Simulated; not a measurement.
# S4Cl4Nb2, PBEsol +U: a self-consistent calculation at fixed positions

Program: an electronic-structure code (development build), plane waves with its own PAW datasets. The cell matches entry 1540014 of the Crystallography Open Database, at 1.022 times its volume per atom.

## Input

Lengths are in Å, energies in eV and positions fractional. Keys for the starting density, mixing and convergence are left out.

```yaml
crystal:
  lattice:
    - [-0.762439, 0.0, 6.300471]
    - [-0.381219, -5.596571, 3.150235]
    - [5.965724, 0.0, 3.150235]
  atoms:
    - { symbol: S, position: [0.856, 0.0, 0.326] }
    - { symbol: S, position: [0.144, 0.0, 0.674] }
    - { symbol: Cl, position: [0.431, 0.584, 0.234] }
    - { symbol: Cl, position: [0.985, 0.584, 0.766] }
    - { symbol: Cl, position: [0.569, 0.416, 0.766] }
    - { symbol: Cl, position: [0.015, 0.416, 0.234] }
    - { symbol: Nb, position: [0.13, 0.74, 0.0] }
    - { symbol: Nb, position: [0.87, 0.26, 0.0] }
    - { symbol: S, position: [0.657, 0.0, 0.146] }
    - { symbol: S, position: [0.343, 0.0, 0.854] }
kpoints:
  mp_grid: { grid: [4, 3, 3], shift: [0.0, 0.0, 0.5] }
magnetization:
  spin_polarized: false
scf:
  occupations: { method: fermi_dirac }
  lower_state_search: "off"
hamiltonian:
  pseudopotentials: { kind: paw }
  xc: pbesol
  hubbard:
    projectors: all-electron-ortho-atomic
    sites: [{ species: Nb, l: d, u_eff: 3.69 }]
basis:
  ecutwfc: 420
```

## Result

- Free energy: -16776.0263 eV per cell, -1677.6026 eV per atom (its zero depends on the PAW datasets)
- Energy extrapolated to zero smearing: -16776.0262 eV per cell
- Valence electrons: 78
- k-points at the start of the run: 19
- Spin: not polarised

Electrons near each atom are the smooth valence density's integral over a sphere (radii in Å: S 1.32, Cl 1.28, Nb 1.40). The spheres may overlap, only waves up to 11 Å⁻¹ are summed, and the values aren't ionic charges.

| Atom | Electrons |
|---|---|
| S 1 | 5.46 |
| S 2 | 5.46 |
| Cl 3 | 6.21 |
| Cl 4 | 6.21 |
| Cl 5 | 6.21 |
| Cl 6 | 6.21 |
| Nb 7 | 11.29 |
| Nb 8 | 11.29 |
| S 9 | 5.47 |
| S 10 | 5.47 |

Eigenvalues of the Hubbard occupation matrices (for one spin):

- Nb 7 4d: 0.26 0.31 0.35 0.43 0.58
- Nb 8 4d: 0.26 0.31 0.35 0.43 0.58

Long-wave Fourier components of the smooth valence density, as its integral over the cell times exp(-iG·r), in electrons:

| h k l | d, Å | Re | Im |
|---|---|---|---|
| 0 0 1 | 6.301 | 25.5 | 0.00 |
| 0 1 0 | 5.597 | -2.53 | 0.00 |
| 1 0 0 | 5.238 | 15.4 | 0.00 |
| 1 1 0 | 5.238 | 15.4 | 0.00 |
| 1 1 1 | 4.851 | 14.4 | 0.00 |
| 1 0 1 | 4.851 | 14.4 | 0.00 |
| 0 1 1 | 4.184 | -1.42 | 0.00 |
| 0 1 -1 | 4.184 | -1.42 | 0.00 |
| 1 0 -1 | 3.519 | 2.52 | 0.00 |
| 1 1 -1 | 3.519 | 2.52 | 0.00 |
| 1 0 2 | 3.179 | 8.24 | 0.00 |
| 1 1 2 | 3.179 | 8.24 | 0.00 |
| 1 2 0 | 3.158 | -11.9 | 0.00 |
| 1 -1 0 | 3.158 | -11.9 | 0.00 |

This state isn't known to be the ground state.
